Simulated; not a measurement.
# O, a composed functional: a self-consistent calculation at fixed positions

Program: an electronic-structure code (development build), plane waves with its own PAW datasets. The system is an isolated atom, molecule or cluster in a periodic box.

## Input

Lengths are in Å, energies in eV and positions fractional. Keys for the starting density, mixing and convergence are left out.

```yaml
crystal:
  lattice:
    - [8.680325, 0.0, 0.0]
    - [0.0, 9.468804, 0.0]
    - [0.0, 0.0, 11.095308]
  atoms:
    - { symbol: O, position: [0.923946, 0.528333, 0.809015] }
kpoints:
  mp_grid: { grid: [1, 1, 1], shift: [0.0, 0.0, 0.0] }
magnetization:
  spin_polarized: false
scf:
  occupations: { method: methfessel_paxton, width: 0.011 }
  lower_state_search: "off"
hamiltonian:
  pseudopotentials: { kind: paw }
  xc: { exchange: { rpbe: 0.65, pbe: 0.35 }, correlation: pbe }
basis:
  ecutwfc: 420
```

## Result

- Free energy: -561.3450 eV per cell, -561.3450 eV per atom (its zero depends on the PAW datasets)
- Energy extrapolated to zero smearing: -561.3430 eV per cell
- Valence electrons: 6
- k-points at the start of the run: 1
- Spin: not polarised

Electrons near each atom are the smooth valence density's integral over a sphere (radii in Å: O 0.95). The spheres may overlap, only waves up to 11 Å⁻¹ are summed, and the values aren't ionic charges.

| Atom | Electrons |
|---|---|
| O 1 | 5.00 |

Long-wave Fourier components of the smooth valence density, as its integral over the cell times exp(-iG·r), in electrons:

| h k l | d, Å | Re | Im |
|---|---|---|---|
| 0 0 1 | 11.095 | 2.11 | 5.43 |
| 0 1 0 | 9.469 | -5.67 | 1.02 |
| 1 0 0 | 8.680 | 5.08 | 2.63 |
| 0 1 1 | 7.202 | -2.92 | -4.78 |
| 0 1 -1 | 7.202 | -1.07 | 5.50 |
| 1 0 1 | 6.837 | -0.59 | 5.53 |
| 1 0 -1 | 6.837 | 4.17 | -3.68 |
| 1 1 0 | 6.399 | -5.26 | -1.63 |
| 1 -1 0 | 6.399 | -4.36 | -3.36 |
| 0 0 2 | 5.548 | -3.95 | 3.62 |
| 1 1 1 | 5.543 | -0.38 | -5.34 |
| 1 1 -1 | 5.543 | -3.33 | 4.19 |
| 1 -1 1 | 5.543 | 1.51 | -5.14 |
| 1 -1 -1 | 5.543 | -4.58 | 2.77 |

This state isn't known to be the ground state.
